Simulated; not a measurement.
# Pt4Y2, a composed functional: a self-consistent calculation at fixed positions

Program: an electronic-structure code (development build), plane waves with its own PAW datasets. The cell matches entry 1537869 of the Crystallography Open Database, at 0.997 times its volume per atom.

## Input

Lengths are in Å, energies in eV and positions fractional. Keys for the starting density, mixing and convergence are left out.

```yaml
crystal:
  lattice:
    - [0.0, 3.80022856, 3.80022856]
    - [3.80022856, 0.0, 3.80022856]
    - [3.80022856, 3.80022856, 0.0]
  atoms:
    - { symbol: Pt, position: [0.625, 0.625, 0.625] }
    - { symbol: Pt, position: [0.125, 0.625, 0.625] }
    - { symbol: Pt, position: [0.625, 0.625, 0.125] }
    - { symbol: Pt, position: [0.625, 0.125, 0.625] }
    - { symbol: "Y", position: [0.0, 0.0, 0.0] }
    - { symbol: "Y", position: [0.25, 0.25, 0.25] }
kpoints:
  mp_grid: { grid: [4, 4, 4], shift: [0.0, 0.0, 0.0] }
magnetization:
  spin_polarized: false
scf:
  occupations: { method: tetrahedron }
hamiltonian:
  pseudopotentials: { kind: paw }
  xc: { exchange: rpbe, correlation: lda }
basis:
  ecutwfc: 420
```

## Result

- Free energy: -58316.5178 eV per cell, -9719.4196 eV per atom (its zero depends on the PAW datasets)
- Valence electrons: 94
- k-points at the start of the run: 8
- Spin: not polarised

Electrons near each atom are the smooth valence density's integral over a sphere (radii in Å: Pt 1.40, Y 1.40). The spheres may overlap, only waves up to 11 Å⁻¹ are summed, and the values aren't ionic charges.

| Atom | Electrons |
|---|---|
| Pt 1 | 17.22 |
| Pt 2 | 17.22 |
| Pt 3 | 17.22 |
| Pt 4 | 17.22 |
| Y 5 | 8.93 |
| Y 6 | 8.93 |

Long-wave Fourier components of the smooth valence density, as its integral over the cell times exp(-iG·r), in electrons:

| h k l | d, Å | Re | Im |
|---|---|---|---|
| 0 1 0 | 4.388 | -12.6 | 12.6 |
| 1 0 0 | 4.388 | -12.6 | 12.6 |
| 0 0 1 | 4.388 | -12.6 | 12.6 |
| 1 1 1 | 4.388 | -12.6 | -12.6 |
| 1 -1 0 | 2.687 | 9.03 | 0.00 |
| 0 1 -1 | 2.687 | 9.03 | 0.00 |
| 1 0 -1 | 2.687 | 9.03 | 0.00 |
| 1 2 1 | 2.687 | 9.03 | 0.00 |
| 2 1 1 | 2.687 | 9.03 | 0.00 |
| 1 1 2 | 2.687 | 9.03 | 0.00 |
| 0 2 1 | 2.292 | 14.9 | 14.9 |
| 1 1 -1 | 2.292 | 14.9 | -14.9 |
| 1 2 0 | 2.292 | 14.9 | 14.9 |
| 2 0 1 | 2.292 | 14.9 | 14.9 |

This state isn't known to be the ground state.
